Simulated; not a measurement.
# F8, r2SCAN: a self-consistent calculation at fixed positions

Program: an electronic-structure code (development build), plane waves with its own PAW datasets. The cell is a slab in vacuum. It was generated, and needn't be a real material.

## Input

Lengths are in Å, energies in eV and positions fractional. Keys for the starting density, mixing and convergence are left out.

```yaml
crystal:
  lattice:
    - [7.29096, 0.0, 0.0]
    - [0.061198, 3.174564, 0.0]
    - [0.0, 0.0, 18.313037]
  atoms:
    - { symbol: F, position: [0.171868, 0.255516, 0.061738] }
    - { symbol: F, position: [0.262831, 0.752676, 0.21471] }
    - { symbol: F, position: [0.96086, 0.227485, 0.07891] }
    - { symbol: F, position: [0.06733, 0.667764, 0.2242] }
    - { symbol: F, position: [0.63815, 0.69114, 0.056073] }
    - { symbol: F, position: [0.759066, 0.159775, 0.200519] }
    - { symbol: F, position: [0.471664, 0.756375, 0.079272] }
    - { symbol: F, position: [0.60112, 0.254825, 0.228598] }
kpoints:
  mp_grid: { grid: [3, 6, 1], shift: [0.5, 0.5, 0.0] }
magnetization:
  spin_polarized: false
scf:
  occupations: { method: fermi_dirac }
  lower_state_search: "off"
hamiltonian:
  pseudopotentials: { kind: paw }
  xc: r2scan
basis:
  ecutwfc: 500
```

## Result

- Free energy: -6454.1206 eV per cell, -806.7651 eV per atom (its zero depends on the PAW datasets)
- Energy extrapolated to zero smearing: -6454.1204 eV per cell
- Valence electrons: 56
- k-points at the start of the run: 9
- Spin: not polarised

Electrons near each atom are the smooth valence density's integral over a sphere (radii in Å: F 0.96). The spheres may overlap, only waves up to 11 Å⁻¹ are summed, and the values aren't ionic charges.

| Atom | Electrons |
|---|---|
| F 1 | 6.43 |
| F 2 | 6.54 |
| F 3 | 6.43 |
| F 4 | 6.54 |
| F 5 | 6.85 |
| F 6 | 6.87 |
| F 7 | 6.85 |
| F 8 | 6.87 |

Long-wave Fourier components of the smooth valence density, as its integral over the cell times exp(-iG·r), in electrons:

| h k l | d, Å | Re | Im |
|---|---|---|---|
| 0 0 1 | 18.313 | 30.8 | -38.7 |
| 0 0 2 | 9.156 | -7.19 | -31.3 |
| 1 0 0 | 7.290 | -0.64 | 0.83 |
| 1 0 1 | 6.773 | -0.13 | 0.17 |
| 1 0 -1 | 6.773 | -1.66 | 0.56 |
| 0 0 3 | 6.104 | -8.02 | -3.88 |
| 1 0 2 | 5.703 | -0.71 | -0.51 |
| 1 0 -2 | 5.703 | -2.11 | -0.80 |
| 1 0 3 | 4.680 | -1.87 | -0.09 |
| 1 0 -3 | 4.680 | -0.98 | -2.29 |
| 0 0 4 | 4.578 | 12.2 | -6.00 |
| 1 0 4 | 3.877 | -2.18 | 1.51 |
| 1 0 -4 | 3.877 | 1.28 | -2.04 |
| 0 0 5 | 3.663 | 6.36 | -29.1 |

This state isn't known to be the ground state.
